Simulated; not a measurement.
# Sr2H2Br2, a composed functional: a self-consistent calculation at fixed positions

Program: an electronic-structure code (development build), plane waves with its own PAW datasets. The cell is a slab in vacuum. It was generated, and needn't be a real material.

## Input

Lengths are in Å, energies in eV and positions fractional. Keys for the starting density, mixing and convergence are left out.

```yaml
crystal:
  lattice:
    - [7.1702, 0.0, 0.0]
    - [-0.056399, 4.222855, 0.0]
    - [0.0, 0.0, 12.117638]
  atoms:
    - { symbol: Sr, position: [0.162711, 0.007694, 0.084404] }
    - { symbol: Sr, position: [0.916633, 0.521173, 0.249963] }
    - { symbol: H, position: [0.997017, 0.027079, 0.284701] }
    - { symbol: H, position: [0.015438, 0.505401, 0.093765] }
    - { symbol: Br, position: [0.696834, 0.034069, 0.084614] }
    - { symbol: Br, position: [0.352355, 0.53323, 0.268074] }
kpoints:
  mp_grid: { grid: [3, 4, 1], shift: [0.5, 0.5, 0.0] }
magnetization:
  spin_polarized: false
scf:
  occupations: { method: fermi_dirac, width: 0.031 }
  lower_state_search: "off"
hamiltonian:
  pseudopotentials: { kind: paw }
  xc: { exchange: { slater: 0.5, pbe: 0.5 }, correlation: vwn5 }
basis:
  ecutwfc: 420
```

## Result

- Free energy: -12587.9083 eV per cell, -2097.9847 eV per atom (its zero depends on the PAW datasets)
- Energy extrapolated to zero smearing: -12587.9083 eV per cell
- Valence electrons: 36
- k-points at the start of the run: 6
- Spin: not polarised

Electrons near each atom are the smooth valence density's integral over a sphere (radii in Å: Sr 1.40, H 0.66, Br 1.40). The spheres may overlap, only waves up to 11 Å⁻¹ are summed, and the values aren't ionic charges.

| Atom | Electrons |
|---|---|
| Sr 1 | 7.98 |
| Sr 2 | 8.11 |
| H 3 | 0.68 |
| H 4 | 0.71 |
| Br 5 | 6.06 |
| Br 6 | 6.06 |

Long-wave Fourier components of the smooth valence density, as the integral over the cell of the density times exp(-iG·r), in electrons:

| h k l | d, Å | Re | Im |
|---|---|---|---|
| 0 0 1 | 12.118 | 13.6 | -25.8 |
| 1 0 0 | 7.170 | 7.80 | -1.99 |
| 1 0 1 | 6.170 | 1.41 | -6.25 |
| 1 0 -1 | 6.170 | 4.45 | 5.85 |
| 0 0 2 | 6.059 | -7.50 | -11.2 |
| 1 0 2 | 4.628 | -2.76 | -2.83 |
| 1 0 -2 | 4.628 | -2.50 | 2.98 |
| 0 1 0 | 4.223 | 0.02 | 0.38 |
| 0 0 3 | 4.039 | 1.54 | -0.43 |
| 0 1 1 | 3.988 | 9.09 | 3.49 |
| 0 1 -1 | 3.988 | 7.22 | -5.62 |
| 1 -1 0 | 3.660 | -1.74 | -0.85 |
| 1 1 0 | 3.618 | -0.05 | -0.55 |
| 2 0 0 | 3.585 | -1.90 | 1.01 |

This state isn't known to be the ground state.
